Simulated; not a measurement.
# B4Ir4Ca2, PBE: a self-consistent calculation at fixed positions

Program: an electronic-structure code (development build), plane waves with its own PAW datasets. The cell is strained, with displaced atoms. It was generated, and needn't be a real material.

## Input

Lengths are in Å, energies in eV and positions fractional. Keys for the starting density, mixing and convergence are left out.

```yaml
crystal:
  lattice:
    - [0.042441, 4.346053, 2.894922]
    - [-0.008599, -4.491594, 3.124168]
    - [5.210733, 0.102343, -2.97866]
  atoms:
    - { symbol: B, position: [0.299179, 0.64184, 0.982043] }
    - { symbol: B, position: [0.671907, 0.331841, 0.993075] }
    - { symbol: B, position: [0.455673, 0.555536, 0.519723] }
    - { symbol: B, position: [0.086647, 0.910524, 0.520032] }
    - { symbol: Ir, position: [0.437267, 0.379054, 0.756879] }
    - { symbol: Ir, position: [0.578088, 0.613984, 0.265047] }
    - { symbol: Ir, position: [0.376527, 0.891765, 0.763567] }
    - { symbol: Ir, position: [0.140124, 0.617199, 0.21421] }
    - { symbol: Ca, position: [0.007252, 0.003692, 0.005124] }
    - { symbol: Ca, position: [0.736193, 0.287463, 0.527016] }
kpoints:
  mp_grid: { grid: [4, 4, 4], shift: [0.5, 0.5, 0.5] }
magnetization:
  spin_polarized: false
scf:
  occupations: { method: cold, width: 0.0809 }
  lower_state_search: "off"
hamiltonian:
  pseudopotentials: { kind: paw }
  xc: pbe
basis:
  ecutwfc: 420
```

## Result

- Free energy: -51998.6868 eV per cell, -5199.8687 eV per atom (its zero depends on the PAW datasets)
- Energy extrapolated to zero smearing: -51998.6861 eV per cell
- Valence electrons: 100
- k-points at the start of the run: 32
- Spin: not polarised

Electrons near each atom are the smooth valence density's integral over a sphere (radii in Å: B 1.15, Ir 1.40, Ca 1.40). The spheres may overlap, only waves up to 11 Å⁻¹ are summed, and the values aren't ionic charges.

| Atom | Electrons |
|---|---|
| B 1 | 3.78 |
| B 2 | 3.84 |
| B 3 | 3.62 |
| B 4 | 3.25 |
| Ir 5 | 16.96 |
| Ir 6 | 16.91 |
| Ir 7 | 16.62 |
| Ir 8 | 16.88 |
| Ca 9 | 8.60 |
| Ca 10 | 8.80 |

Long-wave Fourier components of the smooth valence density, as the integral over the cell of the density times exp(-iG·r), in electrons:

| h k l | d, Å | Re | Im |
|---|---|---|---|
| 0 0 1 | 5.227 | 3.76 | 2.37 |
| 0 1 0 | 4.582 | -16.2 | 11.2 |
| 0 1 -1 | 4.571 | -13.0 | -13.2 |
| 1 0 0 | 4.433 | -19.9 | -13.0 |
| 1 -1 0 | 4.415 | -0.32 | -4.40 |
| 1 0 -1 | 4.378 | -1.30 | 8.58 |
| 1 -1 1 | 3.393 | 13.4 | 0.32 |
| 1 -1 -1 | 3.353 | -5.38 | 3.90 |
| 1 1 -1 | 3.006 | -1.39 | 3.44 |
| 0 1 1 | 2.880 | 18.6 | 19.0 |
| 0 1 -2 | 2.871 | 16.1 | -17.7 |
| 1 0 1 | 2.853 | 13.1 | -20.8 |
| 1 0 -2 | 2.810 | 22.5 | 22.2 |
| 1 1 0 | 2.620 | 20.2 | -0.86 |

This state isn't known to be the ground state.
